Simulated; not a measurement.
# Pd4Si4Ru4, PBE: a self-consistent calculation at fixed positions

Program: an electronic-structure code (development build), plane waves with its own PAW datasets. The cell is a known structure type with other elements put in, then strained and with its atoms displaced. It was generated, and needn't be a real material.

## Input

Lengths are in Å, energies in eV and positions fractional. Keys for the starting density, mixing and convergence are left out.

```yaml
crystal:
  lattice:
    - [6.393991, -0.055954, -0.01517]
    - [-0.036118, 4.013294, -0.000807]
    - [-0.016837, -0.001388, 7.026131]
  atoms:
    - { symbol: Pd, position: [0.289101, 0.269396, 0.416475] }
    - { symbol: Pd, position: [0.18801, 0.74724, 0.881336] }
    - { symbol: Pd, position: [0.767692, 0.261943, 0.08754] }
    - { symbol: Pd, position: [0.70126, 0.714897, 0.562194] }
    - { symbol: Si, position: [0.733315, 0.229968, 0.435084] }
    - { symbol: Si, position: [0.803885, 0.749318, 0.936658] }
    - { symbol: Si, position: [0.233989, 0.259886, 0.050429] }
    - { symbol: Si, position: [0.293736, 0.707121, 0.57322] }
    - { symbol: Ru, position: [0.017577, 0.245041, 0.712207] }
    - { symbol: Ru, position: [0.508489, 0.77712, 0.170012] }
    - { symbol: Ru, position: [0.492633, 0.256129, 0.798509] }
    - { symbol: Ru, position: [0.012955, 0.741099, 0.316573] }
kpoints:
  mp_grid: { grid: [3, 5, 3], shift: [0.0, 0.0, 0.0] }
magnetization:
  spin_polarized: false
scf:
  occupations: { method: fermi_dirac }
  lower_state_search: "off"
hamiltonian:
  pseudopotentials: { kind: paw }
  xc: pbe
basis:
  ecutwfc: 420
```

## Result

- Free energy: -53949.2600 eV per cell, -4495.7717 eV per atom (its zero depends on the PAW datasets)
- Energy extrapolated to zero smearing: -53949.0779 eV per cell
- Valence electrons: 152
- k-points at the start of the run: 23
- Spin: not polarised

Electrons near each atom are the smooth valence density's integral over a sphere (radii in Å: Pd 1.40, Si 1.40, Ru 1.40). The spheres may overlap, only waves up to 11 Å⁻¹ are summed, and the values aren't ionic charges.

| Atom | Electrons |
|---|---|
| Pd 1 | 17.69 |
| Pd 2 | 17.87 |
| Pd 3 | 17.72 |
| Pd 4 | 17.72 |
| Si 5 | 3.88 |
| Si 6 | 3.74 |
| Si 7 | 3.63 |
| Si 8 | 4.16 |
| Ru 9 | 15.06 |
| Ru 10 | 14.96 |
| Ru 11 | 15.00 |
| Ru 12 | 14.94 |

Long-wave Fourier components of the smooth valence density, as its integral over the cell times exp(-iG·r), in electrons:

| h k l | d, Å | Re | Im |
|---|---|---|---|
| 0 0 1 | 7.026 | -1.15 | 2.94 |
| 1 0 0 | 6.393 | -0.81 | -1.84 |
| 1 0 -1 | 4.740 | -10.2 | -0.31 |
| 1 0 1 | 4.717 | 2.67 | 5.35 |
| 0 1 0 | 4.013 | -5.24 | -0.43 |
| 0 0 2 | 3.513 | -4.94 | 3.74 |
| 0 1 -1 | 3.485 | -7.27 | -0.69 |
| 0 1 1 | 3.484 | 15.4 | -3.30 |
| 1 -1 0 | 3.426 | 0.57 | -4.15 |
| 1 1 0 | 3.372 | -1.67 | 1.89 |
| 2 0 0 | 3.197 | -5.42 | -10.2 |
| 1 0 -2 | 3.085 | -42.1 | -0.86 |
| 1 -1 -1 | 3.082 | -37.0 | -1.58 |
| 1 -1 1 | 3.077 | -34.0 | 2.03 |

This state isn't known to be the ground state.
